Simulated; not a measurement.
# Hg2Cr3HfO8, PBE: a self-consistent calculation at fixed positions

Program: an electronic-structure code (development build), plane waves with its own PAW datasets. The cell is a crystal's, with a point defect. It was generated, and needn't be a real material.

## Input

Lengths are in Å, energies in eV and positions fractional. Keys for the starting density, mixing and convergence are left out.

```yaml
crystal:
  lattice:
    - [0.021764, 4.359179, 4.404659]
    - [4.469111, -0.014793, 4.441216]
    - [4.54455, 4.471174, -0.090231]
  atoms:
    - { symbol: Hg, position: [0.368222, 0.367853, 0.376561] }
    - { symbol: Hg, position: [0.635357, 0.629909, 0.614608] }
    - { symbol: Cr, position: [0.009588, 0.998359, 0.987163] }
    - { symbol: Hf, position: [0.52028, 0.012084, 0.989355] }
    - { symbol: Cr, position: [0.988019, 0.025959, 0.500772] }
    - { symbol: Cr, position: [0.00689, 0.480238, 0.003516] }
    - { symbol: O, position: [0.203677, 0.230976, 0.239236] }
    - { symbol: O, position: [0.161181, 0.798756, 0.773533] }
    - { symbol: O, position: [0.223214, 0.233043, 0.816447] }
    - { symbol: O, position: [0.778424, 0.183384, 0.800643] }
    - { symbol: O, position: [0.798439, 0.242755, 0.235866] }
    - { symbol: O, position: [0.753863, 0.755945, 0.800332] }
    - { symbol: O, position: [0.228792, 0.811942, 0.241367] }
    - { symbol: O, position: [0.753735, 0.768068, 0.208165] }
kpoints:
  mp_grid: { grid: [4, 4, 4], shift: [0.5, 0.5, 0.5] }
magnetization:
  spin_polarized: false
scf:
  occupations: { method: fermi_dirac }
  lower_state_search: "off"
hamiltonian:
  pseudopotentials: { kind: paw }
  xc: pbe
basis:
  ecutwfc: 420
```

## Result

- Free energy: -58019.5960 eV per cell, -4144.2569 eV per atom (its zero depends on the PAW datasets)
- Energy extrapolated to zero smearing: -58019.2686 eV per cell
- Valence electrons: 156
- k-points at the start of the run: 32
- Spin: not polarised

Electrons near each atom are the smooth valence density's integral over a sphere (radii in Å: Hg 1.40, Cr 1.40, Hf 1.40, O 0.95). The spheres may overlap, only waves up to 11 Å⁻¹ are summed, and the values aren't ionic charges.

| Atom | Electrons |
|---|---|
| Hg 1 | 18.56 |
| Hg 2 | 18.57 |
| Cr 3 | 14.00 |
| Hf 4 | 24.67 |
| Cr 5 | 13.70 |
| Cr 6 | 13.84 |
| O 7 | 5.74 |
| O 8 | 5.65 |
| O 9 | 5.72 |
| O 10 | 5.82 |
| O 11 | 5.64 |
| O 12 | 5.71 |
| O 13 | 5.63 |
| O 14 | 5.71 |

Long-wave Fourier components of the smooth valence density, as its integral over the cell times exp(-iG·r), in electrons:

| h k l | d, Å | Re | Im |
|---|---|---|---|
| 0 0 1 | 5.259 | 18.4 | 0.65 |
| 0 1 0 | 5.143 | 19.3 | -5.15 |
| 1 1 1 | 5.119 | -16.9 | 4.20 |
| 1 0 0 | 5.085 | 0.29 | 3.53 |
| 0 1 1 | 4.495 | 10.3 | 2.01 |
| 1 1 0 | 4.466 | -12.2 | -0.86 |
| 1 0 1 | 4.420 | -9.71 | 2.36 |
| 0 1 -1 | 3.187 | 36.8 | -4.83 |
| 1 0 -1 | 3.187 | 20.0 | 1.05 |
| 1 1 2 | 3.186 | -37.0 | 1.49 |
| 1 2 1 | 3.150 | -35.7 | 8.86 |
| 1 -1 0 | 3.118 | 20.6 | 3.58 |
| 2 1 1 | 3.098 | -20.9 | -2.21 |
| 0 1 2 | 2.737 | 37.7 | 1.99 |

This state isn't known to be the ground state.
